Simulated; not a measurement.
# O10Lu3Cu2, a composed functional +U: a self-consistent calculation at fixed positions

Program: an electronic-structure code (development build), plane waves with its own PAW datasets. The cell is a slab in vacuum. It was generated, and needn't be a real material.

## Input

Lengths are in Å, energies in eV and positions fractional. Keys for the starting density, mixing and convergence are left out.

```yaml
crystal:
  lattice:
    - [7.330246, 0.0, 0.0]
    - [-3.648083, 8.936223, 0.0]
    - [0.0, 0.0, 19.46114744]
  atoms:
    - { symbol: O, position: [0.934547, 0.308219, 0.52588192] }
    - { symbol: O, position: [0.451126, 0.363831, 0.48200388] }
    - { symbol: O, position: [0.062503, 0.577134, 0.49020951] }
    - { symbol: O, position: [0.3268, 0.092845, 0.5144449] }
    - { symbol: Lu, position: [0.262873, 0.487192, 0.43755994] }
    - { symbol: Lu, position: [0.759947, 0.495086, 0.43676767] }
    - { symbol: O, position: [0.421974, 0.774483, 0.44111243] }
    - { symbol: O, position: [0.133174, 0.203493, 0.43879094] }
    - { symbol: O, position: [0.604183, 0.207844, 0.43770491] }
    - { symbol: O, position: [0.895652, 0.77149, 0.44082947] }
    - { symbol: Lu, position: [0.193886, 0.841815, 0.50451675] }
    - { symbol: Cu, position: [0.672025, 0.80024, 0.4462361] }
    - { symbol: Cu, position: [0.731095, 0.883159, 0.56323233] }
    - { symbol: O, position: [0.772401, 0.998556, 0.4809649] }
    - { symbol: O, position: [0.623102, 0.678164, 0.52903001] }
kpoints:
  mp_grid: { grid: [3, 2, 1], shift: [0.0, 0.5, 0.0] }
magnetization:
  spin_polarized: false
scf:
  occupations: { method: fermi_dirac }
  lower_state_search: "off"
hamiltonian:
  pseudopotentials: { kind: paw }
  xc: { exchange: r2scan, correlation: pbe }
  hubbard:
    projectors: all-electron-ortho-atomic
    sites: [{ species: Cu, l: d, u_eff: 1.14 }]
efield:
  axis: 3
  dipole_correction: true
  amplitude: 0.15
basis:
  ecutwfc: 500
```

## Result

- Free energy: -63145.1197 eV per cell, -4209.6746 eV per atom (its zero depends on the PAW datasets)
- Energy extrapolated to zero smearing: -63144.8099 eV per cell
- Valence electrons: 173
- k-points at the start of the run: 3
- Spin: not polarised

Electrons near each atom are the smooth valence density's integral over a sphere (radii in Å: O 0.95, Lu 1.40, Cu 1.40). The spheres may overlap, only waves up to 11 Å⁻¹ are summed, and the values aren't ionic charges.

| Atom | Electrons |
|---|---|
| O 1 | 5.18 |
| O 2 | 5.42 |
| O 3 | 5.63 |
| O 4 | 5.32 |
| Lu 5 | 22.65 |
| Lu 6 | 22.62 |
| O 7 | 5.67 |
| O 8 | 5.20 |
| O 9 | 5.20 |
| O 10 | 5.67 |
| Lu 11 | 22.63 |
| Cu 12 | 19.87 |
| Cu 13 | 18.50 |
| O 14 | 5.44 |
| O 15 | 5.50 |

Eigenvalues of the Hubbard occupation matrices (for one spin):

- Cu 12 3d: 0.69 0.92 0.99 0.99 0.99
- Cu 13 3d: 0.86 0.96 0.98 0.99 1.00

Long-wave Fourier components of the smooth valence density, as its integral over the cell times exp(-iG·r), in electrons:

| h k l | d, Å | Re | Im |
|---|---|---|---|
| 0 0 1 | 19.461 | -163 | -25.2 |
| 0 0 2 | 9.731 | 136 | 45.4 |
| 0 1 0 | 8.936 | -12.5 | 41.4 |
| 0 1 1 | 8.121 | 10.2 | -20.8 |
| 0 1 -1 | 8.121 | 11.1 | -58.2 |
| 1 0 0 | 6.787 | -5.30 | 15.1 |
| 1 -1 0 | 6.777 | 13.9 | 11.0 |
| 0 1 2 | 6.582 | -4.72 | 0.28 |
| 0 1 -2 | 6.582 | -5.95 | 67.8 |
| 0 0 3 | 6.487 | -97.1 | -57.0 |
| 1 0 1 | 6.408 | 3.25 | -9.94 |
| 1 0 -1 | 6.408 | 5.71 | -15.5 |
| 1 -1 1 | 6.400 | -13.6 | -10.6 |
| 1 -1 -1 | 6.400 | -10.6 | -7.84 |

This state isn't known to be the ground state.
